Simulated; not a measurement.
# Ti3Cu3Ni3Be, PBE: a self-consistent calculation at fixed positions

Program: an electronic-structure code (development build), plane waves with its own PAW datasets. The cell is a stack of two films. It was generated, and needn't be a real material.

## Input

Lengths are in Å, energies in eV and positions fractional. Keys for the starting density, mixing and convergence are left out.

```yaml
crystal:
  lattice:
    - [3.975232, 0.046847, -0.129413]
    - [0.037393, 3.108213, 0.005712]
    - [-0.3625, 0.020046, 11.427984]
  atoms:
    - { symbol: Ti, position: [0.138043, 0.721857, 0.105948] }
    - { symbol: Ti, position: [0.654417, 0.747364, 0.307413] }
    - { symbol: Ti, position: [0.128577, 0.689495, 0.510567] }
    - { symbol: Cu, position: [0.654051, 0.183976, 0.107675] }
    - { symbol: Cu, position: [0.170057, 0.196773, 0.309952] }
    - { symbol: Cu, position: [0.660862, 0.264182, 0.522647] }
    - { symbol: Ni, position: [0.469123, 0.022559, 0.747412] }
    - { symbol: Ni, position: [0.955984, 0.995422, 0.891065] }
    - { symbol: Ni, position: [0.483991, 0.478287, 0.89006] }
    - { symbol: Be, position: [0.99077, 0.45346, 0.751557] }
kpoints:
  mp_grid: { grid: [5, 6, 2], shift: [0.0, 0.5, 0.5] }
magnetization:
  spin_polarized: false
scf:
  occupations: { method: fermi_dirac }
  lower_state_search: "off"
hamiltonian:
  pseudopotentials: { kind: paw }
  xc: pbe
basis:
  ecutwfc: 420
```

## Result

- Free energy: -44984.5071 eV per cell, -4498.4507 eV per atom (its zero depends on the PAW datasets)
- Energy extrapolated to zero smearing: -44984.3037 eV per cell
- Valence electrons: 149
- k-points at the start of the run: 30
- Spin: not polarised

Electrons near each atom are the smooth valence density's integral over a sphere (radii in Å: Ti 1.40, Cu 1.40, Ni 1.38, Be 1.31). The spheres may overlap, only waves up to 11 Å⁻¹ are summed, and the values aren't ionic charges.

| Atom | Electrons |
|---|---|
| Ti 1 | 10.92 |
| Ti 2 | 10.98 |
| Ti 3 | 10.85 |
| Cu 4 | 18.78 |
| Cu 5 | 18.85 |
| Cu 6 | 18.68 |
| Ni 7 | 17.69 |
| Ni 8 | 17.75 |
| Ni 9 | 17.80 |
| Be 10 | 1.90 |

Long-wave Fourier components of the smooth valence density, as its integral over the cell times exp(-iG·r), in electrons:

| h k l | d, Å | Re | Im |
|---|---|---|---|
| 0 0 1 | 11.410 | 9.71 | -1.61 |
| 0 0 2 | 5.705 | 1.12 | 17.4 |
| 1 0 0 | 3.968 | -17.6 | 6.80 |
| 1 0 -1 | 3.825 | 1.08 | 18.0 |
| 0 0 3 | 3.803 | -25.1 | 7.53 |
| 1 0 1 | 3.675 | -3.88 | -12.6 |
| 1 0 -2 | 3.361 | -3.26 | 9.04 |
| 1 0 2 | 3.164 | 19.6 | 23.1 |
| 0 1 0 | 3.107 | 18.6 | -24.2 |
| 0 1 1 | 3.002 | 0.55 | 9.62 |
| 0 1 -1 | 2.995 | 11.0 | -1.07 |
| 0 0 4 | 2.853 | -9.39 | -28.7 |
| 1 0 -3 | 2.838 | 6.57 | -30.6 |
| 0 1 2 | 2.734 | -21.5 | -3.06 |

This state isn't known to be the ground state.
